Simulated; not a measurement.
# BrI2NLi6, a composed functional: a self-consistent calculation at fixed positions

Program: an electronic-structure code (development build), plane waves with its own PAW datasets. The cell is strained, with displaced atoms. It was generated, and needn't be a real material.

## Input

Lengths are in Å, energies in eV and positions fractional. Keys for the starting density, mixing and convergence are left out.

```yaml
crystal:
  lattice:
    - [0.23727, 4.352192, 4.662685]
    - [4.642485, -0.004776, 4.904731]
    - [4.519617, 4.471371, 0.118091]
  atoms:
    - { symbol: Br, position: [0.999778, 0.997221, 0.96925] }
    - { symbol: I, position: [0.770695, 0.774557, 0.705988] }
    - { symbol: I, position: [0.242751, 0.237567, 0.267243] }
    - { symbol: "N", position: [0.521136, 0.471863, 0.506483] }
    - { symbol: Li, position: [0.672193, 0.323721, 0.698966] }
    - { symbol: Li, position: [0.691977, 0.305046, 0.289376] }
    - { symbol: Li, position: [0.337678, 0.626268, 0.333689] }
    - { symbol: Li, position: [0.312437, 0.688555, 0.6771] }
    - { symbol: Li, position: [0.700533, 0.643813, 0.31395] }
    - { symbol: Li, position: [0.298578, 0.308721, 0.688591] }
kpoints:
  mp_grid: { grid: [4, 4, 4], shift: [0.0, 0.5, 0.0] }
magnetization:
  spin_polarized: false
scf:
  occupations: { method: cold, width: 0.0333 }
  lower_state_search: "off"
hamiltonian:
  pseudopotentials: { kind: paw }
  xc: { exchange: rpw86, correlation: pbe }
basis:
  ecutwfc: 420
```

## Result

- Free energy: -19581.5847 eV per cell, -1958.1585 eV per atom (its zero depends on the PAW datasets)
- Energy extrapolated to zero smearing: -19581.5847 eV per cell
- Valence electrons: 64
- k-points at the start of the run: 32
- Spin: not polarised

Electrons near each atom are the smooth valence density's integral over a sphere (radii in Å: Br 1.40, I 1.40, N 1.02, Li 1.40). The spheres may overlap, only waves up to 11 Å⁻¹ are summed, and the values aren't ionic charges.

| Atom | Electrons |
|---|---|
| Br 1 | 6.11 |
| I 2 | 15.12 |
| I 3 | 15.13 |
| N 4 | 5.24 |
| Li 5 | 4.18 |
| Li 6 | 3.43 |
| Li 7 | 4.02 |
| Li 8 | 3.45 |
| Li 9 | 3.66 |
| Li 10 | 3.17 |

Long-wave Fourier components of the smooth valence density, as its integral over the cell times exp(-iG·r), in electrons:

| h k l | d, Å | Re | Im |
|---|---|---|---|
| 1 1 1 | 5.358 | -5.09 | 0.65 |
| 0 1 0 | 5.357 | -2.95 | -1.73 |
| 0 0 1 | 5.184 | -10.5 | 0.83 |
| 1 0 0 | 5.001 | -2.65 | 0.66 |
| 1 1 0 | 4.712 | -10.6 | 2.58 |
| 0 1 1 | 4.451 | -11.4 | 0.87 |
| 1 0 1 | 4.412 | -10.5 | -0.26 |
| 1 2 1 | 3.371 | 28.3 | 0.40 |
| 0 1 -1 | 3.268 | 27.6 | -3.44 |
| 1 1 2 | 3.177 | 26.0 | 3.09 |
| 2 1 1 | 3.175 | 26.8 | -0.66 |
| 1 0 -1 | 3.115 | 25.1 | -2.94 |
| 1 -1 0 | 3.091 | 26.9 | -1.47 |
| 1 2 0 | 2.889 | -7.18 | 0.36 |

This state isn't known to be the ground state.
